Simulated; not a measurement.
# Bi2O2K2, r2SCAN: a self-consistent calculation at fixed positions

Program: an electronic-structure code (development build), plane waves with its own PAW datasets. The cell is a known structure type with other elements put in, then strained and with its atoms displaced. It was generated, and needn't be a real material.

## Input

Lengths are in Å, energies in eV and positions fractional. Keys for the starting density, mixing and convergence are left out.

```yaml
crystal:
  lattice:
    - [4.046862, 0.005711, -0.000324]
    - [0.005711, 4.040054, 0.009966]
    - [-0.000671, 0.020618, 8.377225]
  atoms:
    - { symbol: Bi, position: [0.9965, 0.500278, 0.148733] }
    - { symbol: Bi, position: [0.509146, 0.003091, 0.853788] }
    - { symbol: O, position: [0.014012, 0.010665, 3.2e-05] }
    - { symbol: O, position: [0.495512, 0.499229, 0.997324] }
    - { symbol: K, position: [0.005621, 0.501977, 0.652897] }
    - { symbol: K, position: [0.491735, 0.998426, 0.355315] }
kpoints:
  mp_grid: { grid: [5, 5, 2], shift: [0.5, 0.0, 0.5] }
magnetization:
  spin_polarized: false
scf:
  occupations: { method: fermi_dirac }
  lower_state_search: "off"
hamiltonian:
  pseudopotentials: { kind: paw }
  xc: r2scan
basis:
  ecutwfc: 500
```

## Result

- Free energy: -29040.3932 eV per cell, -4840.0655 eV per atom (its zero depends on the PAW datasets)
- Energy extrapolated to zero smearing: -29040.3684 eV per cell
- Valence electrons: 60
- k-points at the start of the run: 25
- Spin: not polarised

Electrons near each atom are the smooth valence density's integral over a sphere (radii in Å: Bi 1.40, O 0.95, K 1.40). The spheres may overlap, only waves up to 11 Å⁻¹ are summed, and the values aren't ionic charges.

| Atom | Electrons |
|---|---|
| Bi 1 | 12.76 |
| Bi 2 | 12.78 |
| O 3 | 5.60 |
| O 4 | 5.60 |
| K 5 | 7.92 |
| K 6 | 7.92 |

Long-wave Fourier components of the smooth valence density, as its integral over the cell times exp(-iG·r), in electrons:

| h k l | d, Å | Re | Im |
|---|---|---|---|
| 0 0 1 | 8.377 | 18.3 | 0.21 |
| 0 0 2 | 4.189 | 0.64 | 0.46 |
| 1 0 0 | 4.047 | 0.00 | -0.33 |
| 0 1 0 | 4.040 | -0.01 | -0.42 |
| 0 1 1 | 3.646 | 0.01 | 5.15 |
| 1 0 -1 | 3.644 | 0.45 | 6.01 |
| 1 0 1 | 3.644 | -0.22 | -5.65 |
| 0 1 -1 | 3.632 | -0.28 | -6.16 |
| 0 1 2 | 2.915 | 0.88 | 23.5 |
| 1 0 -2 | 2.911 | -0.54 | 23.4 |
| 1 0 2 | 2.910 | -0.90 | -24.5 |
| 0 1 -2 | 2.901 | 0.52 | -23.9 |
| 1 1 0 | 2.863 | -15.8 | -0.17 |
| 1 -1 0 | 2.855 | -15.7 | 0.03 |

This state isn't known to be the ground state.
